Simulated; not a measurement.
# Ba2WNiO6, PBE +U: a self-consistent calculation at fixed positions

Program: an electronic-structure code (development build), plane waves with its own PAW datasets. The cell is strained, with displaced atoms. It was generated, and needn't be a real material.

## Input

Lengths are in Å, energies in eV and positions fractional. Keys for the starting density, mixing and convergence are left out.

```yaml
crystal:
  lattice:
    - [-0.053714, 4.045048, 4.03556]
    - [4.027948, -0.014402, 3.996248]
    - [4.060234, 4.038022, -0.046688]
  atoms:
    - { symbol: Ba, position: [0.243138, 0.254956, 0.244812] }
    - { symbol: Ba, position: [0.73374, 0.761826, 0.746717] }
    - { symbol: W, position: [0.998887, 0.00897, 0.003168], spin: 1.0 }
    - { symbol: Ni, position: [0.489741, 0.503073, 0.506562], spin: -2.0 }
    - { symbol: O, position: [0.755856, 0.235096, 0.251274] }
    - { symbol: O, position: [0.227294, 0.731131, 0.265841] }
    - { symbol: O, position: [0.240948, 0.747529, 0.780102] }
    - { symbol: O, position: [0.765679, 0.248874, 0.745384] }
    - { symbol: O, position: [0.23951, 0.247934, 0.741571] }
    - { symbol: O, position: [0.720507, 0.760758, 0.255179] }
kpoints:
  mp_grid: { grid: [4, 4, 4], shift: [0.5, 0.5, 0.0] }
magnetization:
  spin_polarized: true
scf:
  occupations: { method: fermi_dirac, width: 0.0195 }
hamiltonian:
  pseudopotentials: { kind: paw }
  xc: pbe
  hubbard:
    projectors: all-electron-ortho-atomic
    sites: [{ species: Ni, l: d, u_eff: 6.68 }]
basis:
  ecutwfc: 420
```

## Result

- Free energy: -31534.6187 eV per cell, -3153.4619 eV per atom (its zero depends on the PAW datasets)
- Energy extrapolated to zero smearing: -31534.6187 eV per cell
- Valence electrons: 88
- k-points at the start of the run: 32
- Spin: collinear
- Total spin moment of the cell: about -2.0 μB

Electrons near each atom are the smooth valence density's integral over a sphere (radii in Å: Ba 1.40, W 1.40, Ni 1.38, O 0.95). The spheres may overlap, only waves up to 11 Å⁻¹ are summed, and the values aren't ionic charges. The spin moments are the program's own, from other spheres that don't overlap.

| Atom | Electrons | Spin moment, μB |
|---|---|---|
| Ba 1 | 7.42 | 0.00 |
| Ba 2 | 7.42 | 0.00 |
| W 3 | 12.99 | -0.03 |
| Ni 4 | 17.60 | -1.71 |
| O 5 | 5.72 | -0.03 |
| O 6 | 5.70 | -0.03 |
| O 7 | 5.71 | -0.03 |
| O 8 | 5.70 | -0.03 |
| O 9 | 5.73 | -0.02 |
| O 10 | 5.68 | -0.03 |

Eigenvalues of the Hubbard occupation matrices (spin up; spin down):

- Ni 4 3d: 0.11 0.14 0.99 0.99 0.99; 0.99 0.99 1.00 1.00 1.00

Long-wave Fourier components of the smooth valence density, as its integral over the cell times exp(-iG·r), in electrons:

| h k l | d, Å | Re | Im |
|---|---|---|---|
| 1 0 0 | 4.718 | -4.61 | -0.97 |
| 0 0 1 | 4.707 | -5.55 | 0.33 |
| 0 1 0 | 4.658 | -4.97 | -0.23 |
| 1 1 1 | 4.636 | -3.13 | -0.61 |
| 0 1 1 | 4.070 | 24.1 | -0.78 |
| 1 0 1 | 4.049 | 23.9 | -0.20 |
| 1 1 0 | 4.039 | 23.8 | 0.52 |
| 1 0 -1 | 2.898 | 17.6 | 0.39 |
| 1 -1 0 | 2.878 | 17.3 | 4.42 |
| 1 1 2 | 2.863 | 17.5 | 1.42 |
| 0 1 -1 | 2.862 | 17.3 | 0.34 |
| 2 1 1 | 2.857 | 17.7 | -1.65 |
| 1 2 1 | 2.837 | 17.1 | -1.01 |
| 1 -1 -1 | 2.469 | -7.71 | -1.24 |

This state isn't known to be the ground state.
